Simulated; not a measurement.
# Ca2Mg4, PBE: a self-consistent calculation at fixed positions

Program: an electronic-structure code (development build), plane waves with its own PAW datasets. The cell is a known structure type with other elements put in, then strained and with its atoms displaced. It was generated, and needn't be a real material.

## Input

Lengths are in Å, energies in eV and positions fractional. Keys for the starting density, mixing and convergence are left out.

```yaml
crystal:
  lattice:
    - [-0.049659, 4.074588, 4.143081]
    - [4.222678, -0.224017, 4.31744]
    - [4.029437, 4.055706, -0.030776]
  atoms:
    - { symbol: Ca, position: [0.056306, 0.973814, 0.003503] }
    - { symbol: Ca, position: [0.293548, 0.245552, 0.219331] }
    - { symbol: Mg, position: [0.595316, 0.658822, 0.640481] }
    - { symbol: Mg, position: [0.165013, 0.560387, 0.629504] }
    - { symbol: Mg, position: [0.619026, 0.651905, 0.080404] }
    - { symbol: Mg, position: [0.688532, 0.063664, 0.623042] }
kpoints:
  mp_grid: { grid: [4, 4, 4], shift: [0.0, 0.0, 0.5] }
magnetization:
  spin_polarized: false
scf:
  occupations: { method: gaussian, width: 0.2452 }
  lower_state_search: "off"
hamiltonian:
  pseudopotentials: { kind: paw }
  xc: pbe
basis:
  ecutwfc: 420
```

## Result

- Free energy: -11328.3490 eV per cell, -1888.0582 eV per atom (its zero depends on the PAW datasets)
- Energy extrapolated to zero smearing: -11328.2823 eV per cell
- Valence electrons: 60
- k-points at the start of the run: 32
- Spin: not polarised

Electrons near each atom are the smooth valence density's integral over a sphere (radii in Å: Ca 1.40, Mg 1.40). The spheres may overlap, only waves up to 11 Å⁻¹ are summed, and the values aren't ionic charges.

| Atom | Electrons |
|---|---|
| Ca 1 | 8.48 |
| Ca 2 | 8.44 |
| Mg 3 | 9.06 |
| Mg 4 | 8.99 |
| Mg 5 | 9.08 |
| Mg 6 | 9.02 |

Long-wave Fourier components of the smooth valence density, as its integral over the cell times exp(-iG·r), in electrons:

| h k l | d, Å | Re | Im |
|---|---|---|---|
| 0 1 0 | 5.067 | -1.82 | 7.65 |
| 1 0 0 | 4.798 | -7.08 | 1.15 |
| 0 0 1 | 4.763 | -0.80 | 6.94 |
| 1 1 1 | 4.718 | -1.74 | -8.35 |
| 1 1 0 | 4.240 | -2.34 | 0.37 |
| 1 0 1 | 4.168 | -3.13 | -2.13 |
| 0 1 1 | 4.144 | -3.44 | -0.25 |
| 0 1 -1 | 3.045 | 11.6 | 2.82 |
| 1 -1 0 | 3.026 | 13.0 | 9.19 |
| 1 2 1 | 3.012 | 11.1 | 2.75 |
| 1 0 -1 | 2.917 | 9.50 | -1.81 |
| 2 1 1 | 2.905 | 9.12 | -5.61 |
| 1 1 2 | 2.858 | 11.3 | -1.10 |
| 1 2 0 | 2.620 | 18.7 | 10.9 |

This state isn't known to be the ground state.
